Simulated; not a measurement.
# Sn4Sr2Cu2, PBE: a self-consistent calculation at fixed positions

Program: an electronic-structure code (development build), plane waves with its own PAW datasets. The cell is strained, with displaced atoms. It was generated, and needn't be a real material.

## Input

Lengths are in Å, energies in eV and positions fractional. Keys for the starting density, mixing and convergence are left out.

```yaml
crystal:
  lattice:
    - [4.547992, -0.008564, -0.035642]
    - [2.292313, -9.814496, -0.074408]
    - [0.035252, -0.026166, -4.534761]
  atoms:
    - { symbol: Sn, position: [0.996029, 0.914996, 0.767897] }
    - { symbol: Sn, position: [0.931589, 0.071472, 0.266666] }
    - { symbol: Sr, position: [0.323058, 0.188364, 0.755766] }
    - { symbol: Sr, position: [0.596421, 0.762364, 0.183015] }
    - { symbol: Sn, position: [0.749357, 0.505765, 0.688912] }
    - { symbol: Sn, position: [0.095623, 0.52303, 0.181268] }
    - { symbol: Cu, position: [0.149054, 0.65648, 0.819759] }
    - { symbol: Cu, position: [0.825718, 0.353359, 0.226283] }
kpoints:
  mp_grid: { grid: [4, 2, 4], shift: [0.0, 0.0, 0.5] }
magnetization:
  spin_polarized: false
scf:
  occupations: { method: fermi_dirac }
  lower_state_search: "off"
hamiltonian:
  pseudopotentials: { kind: paw }
  xc: pbe
basis:
  ecutwfc: 420
```

## Result

- Free energy: -44435.9104 eV per cell, -5554.4888 eV per atom (its zero depends on the PAW datasets)
- Energy extrapolated to zero smearing: -44435.8690 eV per cell
- Valence electrons: 114
- k-points at the start of the run: 16
- Spin: not polarised

Electrons near each atom are the smooth valence density's integral over a sphere (radii in Å: Sn 1.40, Sr 1.40, Cu 1.40). The spheres may overlap, only waves up to 11 Å⁻¹ are summed, and the values aren't ionic charges.

| Atom | Electrons |
|---|---|
| Sn 1 | 12.43 |
| Sn 2 | 12.38 |
| Sr 3 | 8.04 |
| Sr 4 | 8.13 |
| Sn 5 | 12.40 |
| Sn 6 | 12.71 |
| Cu 7 | 18.92 |
| Cu 8 | 18.58 |

Long-wave Fourier components of the smooth valence density, as its integral over the cell times exp(-iG·r), in electrons:

| h k l | d, Å | Re | Im |
|---|---|---|---|
| 0 1 0 | 9.810 | -20.2 | 4.69 |
| 0 2 0 | 4.905 | 10.8 | -6.11 |
| 0 0 1 | 4.534 | 13.2 | -0.67 |
| 1 1 0 | 4.434 | 13.5 | -2.06 |
| 1 0 0 | 4.427 | 38.0 | 8.50 |
| 0 1 1 | 4.134 | -27.8 | 10.6 |
| 0 1 -1 | 4.098 | 17.0 | 4.95 |
| 1 2 0 | 3.740 | -8.94 | 7.25 |
| 1 -1 0 | 3.727 | -18.4 | -5.45 |
| 0 2 1 | 3.349 | 9.87 | -3.90 |
| 0 2 -1 | 3.311 | -20.3 | -1.77 |
| 0 3 0 | 3.270 | 8.26 | -0.82 |
| 1 1 1 | 3.199 | -22.3 | 9.10 |
| 1 0 1 | 3.188 | 28.2 | -10.8 |

This state isn't known to be the ground state.
